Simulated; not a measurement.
# Pr2H2Br2, r2SCAN: a self-consistent calculation at fixed positions

Program: an electronic-structure code (development build), plane waves with its own PAW datasets. The cell is a known structure type with other elements put in, then strained and with its atoms displaced. It was generated, and needn't be a real material.

## Input

Lengths are in Å, energies in eV and positions fractional. Keys for the starting density, mixing and convergence are left out.

```yaml
crystal:
  lattice:
    - [4.083602, 0.020117, -0.173312]
    - [0.020117, 4.101299, 0.060993]
    - [-0.297002, 0.104523, 7.360079]
  atoms:
    - { symbol: Pr, position: [0.995126, 0.496077, 0.144018] }
    - { symbol: Pr, position: [0.503717, 0.018976, 0.851164] }
    - { symbol: H, position: [0.997836, 0.013186, 0.996734] }
    - { symbol: H, position: [0.530661, 0.522465, 0.969056] }
    - { symbol: Br, position: [0.021382, 0.456339, 0.697876] }
    - { symbol: Br, position: [0.500168, 0.976042, 0.302272] }
kpoints:
  mp_grid: { grid: [5, 5, 3], shift: [0.5, 0.0, 0.5] }
magnetization:
  spin_polarized: false
scf:
  occupations: { method: gaussian, width: 0.014 }
  lower_state_search: standard
hamiltonian:
  pseudopotentials: { kind: paw }
  xc: r2scan
basis:
  ecutwfc: 500
```

## Result

- Free energy: -19518.9026 eV per cell, -3253.1504 eV per atom (its zero depends on the PAW datasets)
- Energy extrapolated to zero smearing: -19518.9020 eV per cell
- Valence electrons: 42
- k-points at the start of the run: 38
- Spin: not polarised

Electrons near each atom are the smooth valence density's integral over a sphere (radii in Å: Pr 1.40, H 0.66, Br 1.40). The spheres may overlap, only waves up to 11 Å⁻¹ are summed, and the values aren't ionic charges.

| Atom | Electrons |
|---|---|
| Pr 1 | 10.50 |
| Pr 2 | 10.54 |
| H 3 | 0.71 |
| H 4 | 0.72 |
| Br 5 | 6.19 |
| Br 6 | 6.16 |

Long-wave Fourier components of the smooth valence density, as its integral over the cell times exp(-iG·r), in electrons:

| h k l | d, Å | Re | Im |
|---|---|---|---|
| 0 0 1 | 7.338 | 11.5 | 0.42 |
| 0 1 0 | 4.100 | 0.06 | -1.64 |
| 1 0 0 | 4.073 | -0.03 | 0.13 |
| 1 0 -1 | 3.694 | -0.32 | 4.83 |
| 0 0 2 | 3.669 | -8.02 | 0.26 |
| 0 1 1 | 3.625 | 1.87 | 3.51 |
| 0 1 -1 | 3.535 | -2.24 | -4.27 |
| 1 0 1 | 3.442 | 0.67 | -3.37 |
| 1 1 0 | 2.906 | -14.5 | -0.61 |
| 1 -1 0 | 2.873 | -13.9 | 0.91 |
| 1 0 -2 | 2.846 | 0.62 | 14.0 |
| 0 1 2 | 2.775 | -0.52 | 13.0 |
| 1 -1 -1 | 2.750 | -2.82 | -0.94 |
| 1 1 -1 | 2.738 | -2.32 | 0.11 |

This state isn't known to be the ground state.
